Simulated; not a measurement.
# ReTb2O6Ca, LDA +U: a self-consistent calculation at fixed positions

Program: an electronic-structure code (development build), plane waves with its own PAW datasets. The cell is a known structure type with other elements put in, at an estimated volume. It was generated, and needn't be a real material.

## Input

Lengths are in Å, energies in eV and positions fractional. Keys for the starting density, mixing and convergence are left out.

```yaml
crystal:
  lattice:
    - [0.0, 5.6374204, 0.0]
    - [5.6374204, 0.0, 0.0]
    - [2.8187107, 2.8187107, -4.00378234]
  atoms:
    - { symbol: Re, position: [0.0, 0.0, 0.0], spin: 2.0 }
    - { symbol: Tb, position: [0.75, 0.25, 0.5], spin: 6.0 }
    - { symbol: Tb, position: [0.25, 0.75, 0.5], spin: 6.0 }
    - { symbol: O, position: [0.257, 0.212, 0.0] }
    - { symbol: O, position: [0.212, 0.743, 0.0] }
    - { symbol: O, position: [0.743, 0.788, 0.0] }
    - { symbol: O, position: [0.788, 0.257, 0.0] }
    - { symbol: O, position: [0.231, 0.231, 0.538] }
    - { symbol: O, position: [0.769, 0.769, 0.462] }
    - { symbol: Ca, position: [0.5, 0.5, 0.0] }
kpoints:
  mp_grid: { grid: [4, 4, 5], shift: [0.0, 0.0, 0.0] }
magnetization:
  spin_polarized: true
scf:
  occupations: { method: fermi_dirac, width: 0.0768 }
hamiltonian:
  pseudopotentials: { kind: paw }
  xc: lda
  hubbard:
    projectors: all-electron-ortho-atomic
    sites:
      - { species: Tb, l: f, u_eff: 6.46 }
      - { species: O, l: p, u_eff: 0.0 }
    v: [{ species: [Tb, O], l: [f, p], v: 0.82, r_cut: 3.245 }]
basis:
  ecutwfc: 420
```

## Result

- Free energy: -35186.4471 eV per cell, -3518.6447 eV per atom (its zero depends on the PAW datasets)
- Energy extrapolated to zero smearing: -35186.3719 eV per cell
- Valence electrons: 99
- k-points at the start of the run: 42
- Spin: collinear
- Total spin moment of the cell: about 11.9 μB

Electrons near each atom are the smooth valence density's integral over a sphere (radii in Å: Re 1.40, Tb 1.40, O 0.95, Ca 1.40). The spheres may overlap, only waves up to 11 Å⁻¹ are summed, and the values aren't ionic charges. The spin moments are the program's own, from other spheres that don't overlap.

| Atom | Electrons | Spin moment, μB |
|---|---|---|
| Re 1 | 15.49 | 0.21 |
| Tb 2 | 16.58 | 5.63 |
| Tb 3 | 16.58 | 5.63 |
| O 4 | 5.75 | 0.00 |
| O 5 | 5.75 | 0.00 |
| O 6 | 5.75 | 0.00 |
| O 7 | 5.75 | 0.00 |
| O 8 | 5.76 | 0.00 |
| O 9 | 5.76 | 0.00 |
| Ca 10 | 9.36 | 0.00 |

Long-wave Fourier components of the smooth valence density, as its integral over the cell times exp(-iG·r), in electrons:

| h k l | d, Å | Re | Im |
|---|---|---|---|
| 0 1 0 | 4.610 | 6.88 | 0.00 |
| 0 1 1 | 4.610 | 6.88 | 0.00 |
| 1 0 0 | 4.610 | 6.88 | 0.00 |
| 1 0 1 | 4.610 | 6.88 | 0.00 |
| 0 0 1 | 4.004 | 0.37 | 0.00 |
| 1 1 1 | 3.986 | -0.18 | 0.00 |
| 1 -1 0 | 3.986 | -0.18 | 0.00 |
| 1 1 0 | 2.825 | 26.5 | 0.00 |
| 1 1 2 | 2.825 | 26.5 | 0.00 |
| 1 -1 1 | 2.825 | 26.5 | 0.00 |
| 1 -1 -1 | 2.825 | 26.5 | 0.00 |
| 0 2 1 | 2.819 | 27.4 | 0.00 |
| 2 0 1 | 2.819 | 27.4 | 0.00 |
| 0 1 -1 | 2.412 | 0.43 | 0.00 |

This state isn't known to be the ground state. An open f shell has many self-consistent states, and a run often ends in a higher one.
